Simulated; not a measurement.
# Ge4Rh4Tb4, r2SCAN: a self-consistent calculation at fixed positions

Program: an electronic-structure code (development build), plane waves with its own PAW datasets. The cell matches entry 1539551 of the Crystallography Open Database, at 1.027 times its volume per atom.

## Input

Lengths are in Å, energies in eV and positions fractional. Keys for the starting density, mixing and convergence are left out.

```yaml
crystal:
  lattice:
    - [7.03036485, 0.0, 0.0]
    - [0.0, 4.36492026, 0.0]
    - [0.0, 0.0, 7.60748435]
  atoms:
    - { symbol: Ge, position: [0.8368, 0.25, 0.5688] }
    - { symbol: Ge, position: [0.6632, 0.75, 0.0688] }
    - { symbol: Ge, position: [0.3368, 0.25, 0.9312] }
    - { symbol: Ge, position: [0.1632, 0.75, 0.4312] }
    - { symbol: Rh, position: [0.219, 0.25, 0.6166] }
    - { symbol: Rh, position: [0.281, 0.75, 0.1166] }
    - { symbol: Rh, position: [0.719, 0.25, 0.8834] }
    - { symbol: Rh, position: [0.781, 0.75, 0.3834] }
    - { symbol: Tb, position: [0.0, 0.25, 0.1913] }
    - { symbol: Tb, position: [0.5, 0.75, 0.6913] }
    - { symbol: Tb, position: [0.5, 0.25, 0.3087] }
    - { symbol: Tb, position: [0.0, 0.75, 0.8087] }
kpoints:
  mp_grid: { grid: [3, 4, 3], shift: [0.0, 0.0, 0.0] }
magnetization:
  spin_polarized: false
scf:
  occupations: { method: fermi_dirac }
hamiltonian:
  pseudopotentials: { kind: paw }
  xc: r2scan
basis:
  ecutwfc: 500
```

## Result

- Free energy: -82689.0156 eV per cell, -6890.7513 eV per atom (its zero depends on the PAW datasets)
- Energy extrapolated to zero smearing: -82688.7733 eV per cell
- Valence electrons: 200
- k-points at the start of the run: 19 (the crystal's symmetry wasn't imposed)
- Spin: not polarised

Electrons near each atom are the smooth valence density's integral over a sphere (radii in Å: Ge 1.40, Rh 1.40, Tb 1.40). The spheres may overlap, only waves up to 11 Å⁻¹ are summed, and the values aren't ionic charges.

| Atom | Electrons |
|---|---|
| Ge 1 | 13.09 |
| Ge 2 | 13.09 |
| Ge 3 | 13.09 |
| Ge 4 | 13.09 |
| Rh 5 | 16.41 |
| Rh 6 | 16.41 |
| Rh 7 | 16.41 |
| Rh 8 | 16.41 |
| Tb 9 | 16.85 |
| Tb 10 | 16.85 |
| Tb 11 | 16.85 |
| Tb 12 | 16.85 |

Long-wave Fourier components of the smooth valence density, as its integral over the cell times exp(-iG·r), in electrons:

| h k l | d, Å | Re | Im |
|---|---|---|---|
| 1 0 1 | 5.163 | -8.71 | 0.00 |
| 1 0 -1 | 5.163 | -8.71 | 0.00 |
| 0 0 2 | 3.804 | -6.63 | 0.00 |
| 0 1 1 | 3.786 | 1.72 | -0.01 |
| 0 1 -1 | 3.786 | -1.72 | 0.01 |
| 2 0 0 | 3.515 | -12.8 | 0.00 |
| 1 0 2 | 3.345 | -19.1 | 0.00 |
| 1 0 -2 | 3.345 | 19.1 | 0.00 |
| 1 1 1 | 3.333 | 2.21 | 0.00 |
| 1 1 -1 | 3.333 | 2.21 | 0.00 |
| 1 -1 1 | 3.333 | -2.21 | 0.00 |
| 1 -1 -1 | 3.333 | -2.21 | 0.00 |
| 2 0 1 | 3.191 | -3.46 | 0.00 |
| 2 0 -1 | 3.191 | 3.46 | 0.00 |

This state isn't known to be the ground state.
